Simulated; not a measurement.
# BCo3In, r2SCAN: a self-consistent calculation at fixed positions

Program: an electronic-structure code (development build), plane waves with its own PAW datasets. The cell is a crystal's, with a point defect. It was generated, and needn't be a real material.

## Input

Lengths are in Å, energies in eV and positions fractional. Keys for the starting density, mixing and convergence are left out.

```yaml
crystal:
  lattice:
    - [3.999233, 0.020191, 0.058664]
    - [0.020191, 4.008858, 0.094174]
    - [0.058664, 0.094174, 3.933869]
  atoms:
    - { symbol: B, position: [0.528363, 0.477551, 0.495488] }
    - { symbol: Co, position: [0.991452, 0.012862, 0.995166] }
    - { symbol: Co, position: [0.006648, 0.484056, 0.480267] }
    - { symbol: Co, position: [0.504435, 0.002922, 0.499768] }
    - { symbol: In, position: [0.510309, 0.510496, 0.018635] }
kpoints:
  mp_grid: { grid: [5, 5, 5], shift: [0.5, 0.5, 0.5] }
magnetization:
  spin_polarized: false
scf:
  occupations: { method: fermi_dirac }
  lower_state_search: "off"
hamiltonian:
  pseudopotentials: { kind: paw }
  xc: r2scan
basis:
  ecutwfc: 500
```

## Result

- Free energy: -21158.1402 eV per cell, -4231.6280 eV per atom (its zero depends on the PAW datasets)
- Energy extrapolated to zero smearing: -21158.0253 eV per cell
- Valence electrons: 67
- k-points at the start of the run: 63
- Spin: not polarised

Electrons near each atom are the smooth valence density's integral over a sphere (radii in Å: B 1.15, Co 1.39, In 1.40). The spheres may overlap, only waves up to 11 Å⁻¹ are summed, and the values aren't ionic charges.

| Atom | Electrons |
|---|---|
| B 1 | 3.64 |
| Co 2 | 16.29 |
| Co 3 | 16.86 |
| Co 4 | 16.83 |
| In 5 | 12.05 |

Long-wave Fourier components of the smooth valence density, as its integral over the cell times exp(-iG·r), in electrons:

| h k l | d, Å | Re | Im |
|---|---|---|---|
| 0 1 0 | 4.005 | 3.03 | -2.52 |
| 1 0 0 | 3.998 | 2.99 | 1.53 |
| 0 0 1 | 3.929 | -6.88 | -2.49 |
| 0 1 1 | 2.873 | 6.18 | 3.92 |
| 1 0 1 | 2.844 | 6.48 | 0.79 |
| 1 1 0 | 2.842 | -3.80 | -1.46 |
| 1 -1 0 | 2.817 | -3.84 | 3.05 |
| 1 0 -1 | 2.762 | 6.44 | 1.28 |
| 0 1 -1 | 2.741 | 6.21 | -1.59 |
| 1 1 1 | 2.365 | 37.3 | 0.07 |
| 1 -1 -1 | 2.303 | 36.5 | -0.79 |
| 1 -1 1 | 2.276 | 36.5 | 1.09 |
| 1 1 -1 | 2.246 | 36.2 | -1.81 |
| 0 2 0 | 2.003 | 33.6 | -0.47 |

This state isn't known to be the ground state.
